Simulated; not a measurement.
# Ge4Pd3Nb, PBE: a self-consistent calculation at fixed positions

Program: an electronic-structure code (development build), plane waves with its own PAW datasets. The cell is a crystal's, with a point defect. It was generated, and needn't be a real material.

## Input

Lengths are in Å, energies in eV and positions fractional. Keys for the starting density, mixing and convergence are left out.

```yaml
crystal:
  lattice:
    - [6.053894, 0.131915, -0.026175]
    - [0.079418, 3.600171, -0.055631]
    - [-0.028334, -0.100028, 6.388851]
  atoms:
    - { symbol: Ge, position: [0.176141, 0.266362, 0.571252] }
    - { symbol: Ge, position: [0.311353, 0.75997, 0.083878] }
    - { symbol: Ge, position: [0.69308, 0.253854, 0.933613] }
    - { symbol: Ge, position: [0.808027, 0.736524, 0.409841] }
    - { symbol: Pd, position: [0.00126, 0.249735, 0.189396] }
    - { symbol: Nb, position: [0.490748, 0.74723, 0.685248] }
    - { symbol: Pd, position: [0.49723, 0.252018, 0.31317] }
    - { symbol: Pd, position: [0.992752, 0.766963, 0.805565] }
kpoints:
  mp_grid: { grid: [3, 5, 3], shift: [0.0, 0.0, 0.0] }
magnetization:
  spin_polarized: false
scf:
  occupations: { method: fermi_dirac }
  lower_state_search: "off"
hamiltonian:
  pseudopotentials: { kind: paw }
  xc: pbe
basis:
  ecutwfc: 420
```

## Result

- Free energy: -42653.2153 eV per cell, -5331.6519 eV per atom (its zero depends on the PAW datasets)
- Energy extrapolated to zero smearing: -42653.1369 eV per cell
- Valence electrons: 123
- k-points at the start of the run: 23
- Spin: not polarised

Electrons near each atom are the smooth valence density's integral over a sphere (radii in Å: Ge 1.40, Pd 1.40, Nb 1.40). The spheres may overlap, only waves up to 11 Å⁻¹ are summed, and the values aren't ionic charges.

| Atom | Electrons |
|---|---|
| Ge 1 | 13.06 |
| Ge 2 | 12.97 |
| Ge 3 | 13.06 |
| Ge 4 | 13.00 |
| Pd 5 | 17.43 |
| Nb 6 | 11.33 |
| Pd 7 | 17.46 |
| Pd 8 | 17.36 |

Long-wave Fourier components of the smooth valence density, as its integral over the cell times exp(-iG·r), in electrons:

| h k l | d, Å | Re | Im |
|---|---|---|---|
| 0 0 1 | 6.386 | 1.36 | -7.11 |
| 1 0 0 | 6.049 | 6.13 | 0.34 |
| 1 0 -1 | 4.409 | 4.17 | -4.17 |
| 1 0 1 | 4.375 | 4.18 | 6.85 |
| 0 1 0 | 3.596 | -0.47 | -5.17 |
| 0 0 2 | 3.193 | -9.61 | 2.87 |
| 0 1 -1 | 3.176 | 24.3 | 0.72 |
| 1 1 0 | 3.152 | 0.62 | 3.15 |
| 0 1 1 | 3.093 | -18.7 | 2.35 |
| 1 -1 0 | 3.034 | 0.72 | -4.32 |
| 2 0 0 | 3.025 | 14.5 | 1.15 |
| 1 1 -1 | 2.862 | 36.1 | -3.64 |
| 1 0 -2 | 2.833 | 24.4 | 3.71 |
| 1 0 2 | 2.815 | -33.0 | -3.36 |

This state isn't known to be the ground state.
